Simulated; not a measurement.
# Rb2F6RhNa, r2SCAN: a self-consistent calculation at fixed positions

Program: an electronic-structure code (development build), plane waves with its own PAW datasets. The cell is a known structure type with other elements put in, then strained and with its atoms displaced. It was generated, and needn't be a real material.

## Input

Lengths are in Å, energies in eV and positions fractional. Keys for the starting density, mixing and convergence are left out.

```yaml
crystal:
  lattice:
    - [-0.028344, 4.02669, 4.173316]
    - [4.335174, -0.080801, 4.225773]
    - [4.308969, 4.052942, -0.054596]
  atoms:
    - { symbol: Rb, position: [0.217651, 0.226486, 0.264118] }
    - { symbol: Rb, position: [0.738472, 0.769262, 0.704609] }
    - { symbol: F, position: [0.796072, 0.217741, 0.225038] }
    - { symbol: F, position: [0.259266, 0.779893, 0.257385] }
    - { symbol: F, position: [0.252749, 0.741283, 0.768887] }
    - { symbol: F, position: [0.777324, 0.240095, 0.73119] }
    - { symbol: F, position: [0.225095, 0.247245, 0.768152] }
    - { symbol: F, position: [0.733623, 0.732444, 0.277083] }
    - { symbol: Rh, position: [0.020655, 0.037311, 0.977571] }
    - { symbol: Na, position: [0.472513, 0.534342, 0.520033] }
kpoints:
  mp_grid: { grid: [4, 4, 4], shift: [0.0, 0.0, 0.5] }
magnetization:
  spin_polarized: false
scf:
  occupations: { method: fermi_dirac }
  lower_state_search: "off"
hamiltonian:
  pseudopotentials: { kind: paw }
  xc: r2scan
basis:
  ecutwfc: 500
```

## Result

- Free energy: -19324.8542 eV per cell, -1932.4854 eV per atom (its zero depends on the PAW datasets)
- Energy extrapolated to zero smearing: -19324.8541 eV per cell
- Valence electrons: 86
- k-points at the start of the run: 32
- Spin: not polarised

Electrons near each atom are the smooth valence density's integral over a sphere (radii in Å: Rb 1.40, F 0.96, Rh 1.40, Na 1.40). The spheres may overlap, only waves up to 11 Å⁻¹ are summed, and the values aren't ionic charges.

| Atom | Electrons |
|---|---|
| Rb 1 | 7.50 |
| Rb 2 | 7.49 |
| F 3 | 6.78 |
| F 4 | 6.73 |
| F 5 | 6.72 |
| F 6 | 6.73 |
| F 7 | 6.86 |
| F 8 | 6.72 |
| Rh 9 | 16.74 |
| Na 10 | 9.10 |

Long-wave Fourier components of the smooth valence density, as its integral over the cell times exp(-iG·r), in electrons:

| h k l | d, Å | Re | Im |
|---|---|---|---|
| 0 1 0 | 4.925 | 9.49 | -1.28 |
| 0 0 1 | 4.884 | 3.89 | 2.60 |
| 1 0 0 | 4.840 | 9.59 | -3.24 |
| 1 1 1 | 4.797 | 4.68 | -1.28 |
| 0 1 1 | 4.336 | 21.1 | -8.22 |
| 1 1 0 | 4.226 | 20.8 | -11.6 |
| 1 0 1 | 4.079 | 21.5 | -3.00 |
| 1 0 -1 | 3.027 | 14.4 | -3.35 |
| 1 2 1 | 3.025 | 12.3 | -9.88 |
| 1 -1 0 | 2.990 | 14.6 | 8.96 |
| 0 1 -1 | 2.973 | 13.4 | -5.10 |
| 1 1 2 | 2.952 | 13.9 | -0.08 |
| 2 1 1 | 2.898 | 13.1 | -1.47 |
| 0 2 1 | 2.609 | 2.77 | -0.80 |

This state isn't known to be the ground state.
